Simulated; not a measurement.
# Bi2CdO4Lu, a composed functional: a self-consistent calculation at fixed positions

Program: an electronic-structure code (development build), plane waves with its own PAW datasets. The cell is a known structure type with other elements put in, at an estimated volume. It was generated, and needn't be a real material.

## Input

Lengths are in Å, energies in eV and positions fractional. Keys for the starting density, mixing and convergence are left out.

```yaml
crystal:
  lattice:
    - [3.718206, 0.0, 0.0]
    - [0.0, 3.718206, 0.0]
    - [0.0, 0.0, 9.1666]
  atoms:
    - { symbol: Bi, position: [0.5, 0.5, 0.7428] }
    - { symbol: Bi, position: [0.5, 0.5, 0.2572] }
    - { symbol: Cd, position: [0.0, 0.0, 0.5] }
    - { symbol: O, position: [0.5, 0.0, 0.86] }
    - { symbol: O, position: [0.0, 0.5, 0.86] }
    - { symbol: O, position: [0.5, 0.0, 0.14] }
    - { symbol: O, position: [0.0, 0.5, 0.14] }
    - { symbol: Lu, position: [0.0, 0.0, 0.0] }
kpoints:
  mp_grid: { grid: [5, 5, 2], shift: [0.0, 0.0, 0.0] }
magnetization:
  spin_polarized: false
scf:
  occupations: { method: fermi_dirac, width: 0.0144 }
  lower_state_search: "off"
hamiltonian:
  pseudopotentials: { kind: paw }
  xc: { exchange: r2scan, correlation: pbesol }
basis:
  ecutwfc: 500
```

## Result

- Free energy: -50167.0670 eV per cell, -6270.8834 eV per atom (its zero depends on the PAW datasets)
- Energy extrapolated to zero smearing: -50167.0655 eV per cell
- Valence electrons: 99
- k-points at the start of the run: 12
- Spin: not polarised

Electrons near each atom are the smooth valence density's integral over a sphere (radii in Å: Bi 1.40, Cd 1.40, O 0.95, Lu 1.40). The spheres may overlap, only waves up to 11 Å⁻¹ are summed, and the values aren't ionic charges.

| Atom | Electrons |
|---|---|
| Bi 1 | 12.92 |
| Bi 2 | 12.92 |
| Cd 3 | 18.68 |
| O 4 | 5.85 |
| O 5 | 5.85 |
| O 6 | 5.85 |
| O 7 | 5.85 |
| Lu 8 | 23.19 |

Long-wave Fourier components of the smooth valence density, as its integral over the cell times exp(-iG·r), in electrons:

| h k l | d, Å | Re | Im |
|---|---|---|---|
| 0 0 1 | 9.167 | 18.3 | 0.00 |
| 0 0 2 | 4.583 | 11.6 | 0.00 |
| 0 1 0 | 3.718 | 15.5 | 0.00 |
| 1 0 0 | 3.718 | 15.5 | 0.00 |
| 0 1 1 | 3.446 | 4.88 | 0.00 |
| 0 1 -1 | 3.446 | 4.88 | 0.00 |
| 1 0 1 | 3.446 | 4.88 | 0.00 |
| 1 0 -1 | 3.446 | 4.88 | 0.00 |
| 0 0 3 | 3.055 | -9.97 | 0.00 |
| 0 1 2 | 2.888 | 45.0 | 0.00 |
| 0 1 -2 | 2.888 | 45.0 | 0.00 |
| 1 0 2 | 2.888 | 45.0 | 0.00 |
| 1 0 -2 | 2.888 | 45.0 | 0.00 |
| 1 1 0 | 2.629 | 24.9 | 0.00 |

This state isn't known to be the ground state.
